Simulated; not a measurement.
# Br4Be2, a composed functional: a self-consistent calculation at fixed positions

Program: an electronic-structure code (development build), plane waves with its own PAW datasets. The cell matches entry 1526850 of the Crystallography Open Database, at 1.029 times its volume per atom.

## Input

Lengths are in Å, energies in eV and positions fractional. Keys for the starting density, mixing and convergence are left out.

```yaml
crystal:
  lattice:
    - [0.0, 0.0, 5.596151]
    - [5.6224, 0.0, 0.0]
    - [2.8112, 5.252386, -2.798075]
  atoms:
    - { symbol: Br, position: [0.11501, 0.09919, 0.23002] }
    - { symbol: Br, position: [0.88499, 0.90081, 0.76998] }
    - { symbol: Br, position: [0.38499, 0.32921, 0.76998] }
    - { symbol: Br, position: [0.61501, 0.67079, 0.23002] }
    - { symbol: Be, position: [0.25, 0.0, 0.0] }
    - { symbol: Be, position: [0.75, 0.0, 0.0] }
kpoints:
  mp_grid: { grid: [4, 4, 4], shift: [0.0, 0.0, 0.5] }
magnetization:
  spin_polarized: false
scf:
  occupations: { method: fermi_dirac }
  lower_state_search: "off"
hamiltonian:
  pseudopotentials: { kind: paw }
  xc: { exchange: r2scan, correlation: pbe }
basis:
  ecutwfc: 500
```

## Result

- Free energy: -11363.7276 eV per cell, -1893.9546 eV per atom (its zero depends on the PAW datasets)
- Energy extrapolated to zero smearing: -11363.7276 eV per cell
- Valence electrons: 32
- k-points at the start of the run: 17
- Spin: not polarised

Electrons near each atom are the smooth valence density's integral over a sphere (radii in Å: Br 1.40, Be 1.31). The spheres may overlap, only waves up to 11 Å⁻¹ are summed, and the values aren't ionic charges.

| Atom | Electrons |
|---|---|
| Br 1 | 6.21 |
| Br 2 | 6.21 |
| Br 3 | 6.21 |
| Br 4 | 6.21 |
| Be 5 | 2.10 |
| Be 6 | 2.10 |

Long-wave Fourier components of the smooth valence density, as its integral over the cell times exp(-iG·r), in electrons:

| h k l | d, Å | Re | Im |
|---|---|---|---|
| 0 0 1 | 5.252 | 5.08 | 0.00 |
| 0 1 0 | 4.957 | 5.63 | 0.00 |
| 0 1 1 | 4.957 | 5.63 | 0.00 |
| 1 1 -1 | 3.165 | 12.2 | 0.00 |
| 1 -1 -2 | 3.165 | -12.2 | 0.00 |
| 1 -1 0 | 3.165 | 12.2 | 0.00 |
| 1 1 1 | 3.165 | -12.2 | 0.00 |
| 0 1 2 | 2.972 | -0.68 | 0.00 |
| 0 1 -1 | 2.972 | -0.68 | 0.00 |
| 0 2 1 | 2.811 | -8.08 | 0.00 |
| 2 0 -1 | 2.798 | 9.40 | 0.00 |
| 0 0 2 | 2.626 | -7.55 | 0.00 |
| 0 2 0 | 2.478 | -0.49 | 0.00 |
| 0 2 2 | 2.478 | -0.49 | 0.00 |

This state isn't known to be the ground state.
